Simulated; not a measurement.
# Si2Pt2Nd, PBE: a self-consistent calculation at fixed positions

Program: an electronic-structure code (development build), plane waves with its own PAW datasets. The cell is a known structure type with other elements put in, at an estimated volume. It was generated, and needn't be a real material.

## Input

Lengths are in Å, energies in eV and positions fractional. Keys for the starting density, mixing and convergence are left out.

```yaml
crystal:
  lattice:
    - [0.0, 4.317551, 0.0]
    - [4.317551, 0.0, 0.0]
    - [2.158775, 2.158775, -4.949004]
  atoms:
    - { symbol: Si, position: [0.375, 0.375, 0.25] }
    - { symbol: Si, position: [0.625, 0.625, 0.75] }
    - { symbol: Pt, position: [0.75, 0.25, 0.5] }
    - { symbol: Pt, position: [0.25, 0.75, 0.5] }
    - { symbol: Nd, position: [0.0, 0.0, 0.0] }
kpoints:
  mp_grid: { grid: [5, 5, 4], shift: [0.5, 0.5, 0.0] }
magnetization:
  spin_polarized: false
scf:
  occupations: { method: fermi_dirac, width: 0.1332 }
  lower_state_search: "off"
hamiltonian:
  pseudopotentials: { kind: paw }
  xc: pbe
basis:
  ecutwfc: 420
```

## Result

- Free energy: -33652.3059 eV per cell, -6730.4612 eV per atom (its zero depends on the PAW datasets)
- Energy extrapolated to zero smearing: -33651.8164 eV per cell
- Valence electrons: 58
- k-points at the start of the run: 33
- Spin: not polarised

Electrons near each atom are the smooth valence density's integral over a sphere (radii in Å: Si 1.40, Pt 1.40, Nd 1.40). The spheres may overlap, only waves up to 11 Å⁻¹ are summed, and the values aren't ionic charges.

| Atom | Electrons |
|---|---|
| Si 1 | 3.65 |
| Si 2 | 3.65 |
| Pt 3 | 17.14 |
| Pt 4 | 17.14 |
| Nd 5 | 11.48 |

Long-wave Fourier components of the smooth valence density, as its integral over the cell times exp(-iG·r), in electrons:

| h k l | d, Å | Re | Im |
|---|---|---|---|
| 0 0 1 | 4.949 | -19.3 | 0.00 |
| 0 1 0 | 3.957 | 5.98 | 0.00 |
| 1 0 0 | 3.957 | 5.98 | 0.00 |
| 0 1 1 | 3.957 | 5.98 | 0.00 |
| 1 0 1 | 3.957 | 5.98 | 0.00 |
| 1 1 1 | 3.053 | -13.3 | 0.00 |
| 1 -1 0 | 3.053 | -13.3 | 0.00 |
| 0 1 2 | 2.622 | 6.28 | 0.00 |
| 0 1 -1 | 2.622 | 6.28 | 0.00 |
| 1 0 2 | 2.622 | 6.28 | 0.00 |
| 1 0 -1 | 2.622 | 6.28 | 0.00 |
| 1 1 0 | 2.598 | 23.9 | 0.00 |
| 1 1 2 | 2.598 | 23.9 | 0.00 |
| 1 -1 1 | 2.598 | 23.9 | 0.00 |

This state isn't known to be the ground state.
